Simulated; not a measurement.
# Te2Sc6, a composed functional: a self-consistent calculation at fixed positions

Program: an electronic-structure code (development build), plane waves with its own PAW datasets. The cell is a crystal's, with a point defect. It was generated, and needn't be a real material.

## Input

Lengths are in Å, energies in eV and positions fractional. Keys for the starting density, mixing and convergence are left out.

```yaml
crystal:
  lattice:
    - [7.718029, -0.004497, -0.120019]
    - [-3.862908, 6.558066, 0.059863]
    - [-0.060804, -8.6e-05, 3.846927]
  atoms:
    - { symbol: Te, position: [0.348312, 0.678108, 0.000679] }
    - { symbol: Te, position: [0.65389, 0.328727, 0.009978] }
    - { symbol: Sc, position: [0.60883, 1.6e-05, 0.511324] }
    - { symbol: Sc, position: [0.400473, 0.390891, 0.500894] }
    - { symbol: Sc, position: [0.017769, 0.627634, 0.507755] }
    - { symbol: Sc, position: [0.224998, 0.996306, 0.018494] }
    - { symbol: Sc, position: [0.771264, 0.769245, 0.027922] }
    - { symbol: Sc, position: [0.008795, 0.267456, 0.002759] }
kpoints:
  mp_grid: { grid: [3, 3, 5], shift: [0.5, 0.5, 0.0] }
magnetization:
  spin_polarized: false
scf:
  occupations: { method: cold, width: 0.0173 }
  lower_state_search: "off"
hamiltonian:
  pseudopotentials: { kind: paw }
  xc: { exchange: rpw86, correlation: lyp }
basis:
  ecutwfc: 420
```

## Result

- Free energy: -26997.3687 eV per cell, -3374.6711 eV per atom (its zero depends on the PAW datasets)
- Energy extrapolated to zero smearing: -26997.3685 eV per cell
- Valence electrons: 98
- k-points at the start of the run: 23
- Spin: not polarised

Electrons near each atom are the smooth valence density's integral over a sphere (radii in Å: Te 1.40, Sc 1.40). The spheres may overlap, only waves up to 11 Å⁻¹ are summed, and the values aren't ionic charges.

| Atom | Electrons |
|---|---|
| Te 1 | 14.36 |
| Te 2 | 14.34 |
| Sc 3 | 9.55 |
| Sc 4 | 9.56 |
| Sc 5 | 9.55 |
| Sc 6 | 9.56 |
| Sc 7 | 9.54 |
| Sc 8 | 9.53 |

Long-wave Fourier components of the smooth valence density, as its integral over the cell times exp(-iG·r), in electrons:

| h k l | d, Å | Re | Im |
|---|---|---|---|
| 1 -1 0 | 6.653 | -8.01 | -0.88 |
| 1 0 0 | 6.646 | -9.40 | -1.01 |
| 0 1 0 | 6.556 | -7.53 | 1.30 |
| 2 -1 0 | 3.858 | 4.95 | -2.58 |
| 0 0 1 | 3.845 | 22.3 | -2.13 |
| 1 -2 0 | 3.805 | 5.72 | 2.02 |
| 1 1 0 | 3.801 | 6.45 | 4.48 |
| 1 -1 -1 | 3.369 | 2.80 | 1.96 |
| 1 0 -1 | 3.368 | 0.49 | 0.22 |
| 2 -2 0 | 3.326 | -8.73 | -3.91 |
| 2 0 0 | 3.323 | -3.18 | -2.74 |
| 0 1 -1 | 3.317 | 0.42 | 0.04 |
| 0 1 1 | 3.317 | 1.10 | -0.72 |
| 1 -1 1 | 3.291 | 0.12 | -1.20 |

This state isn't known to be the ground state.
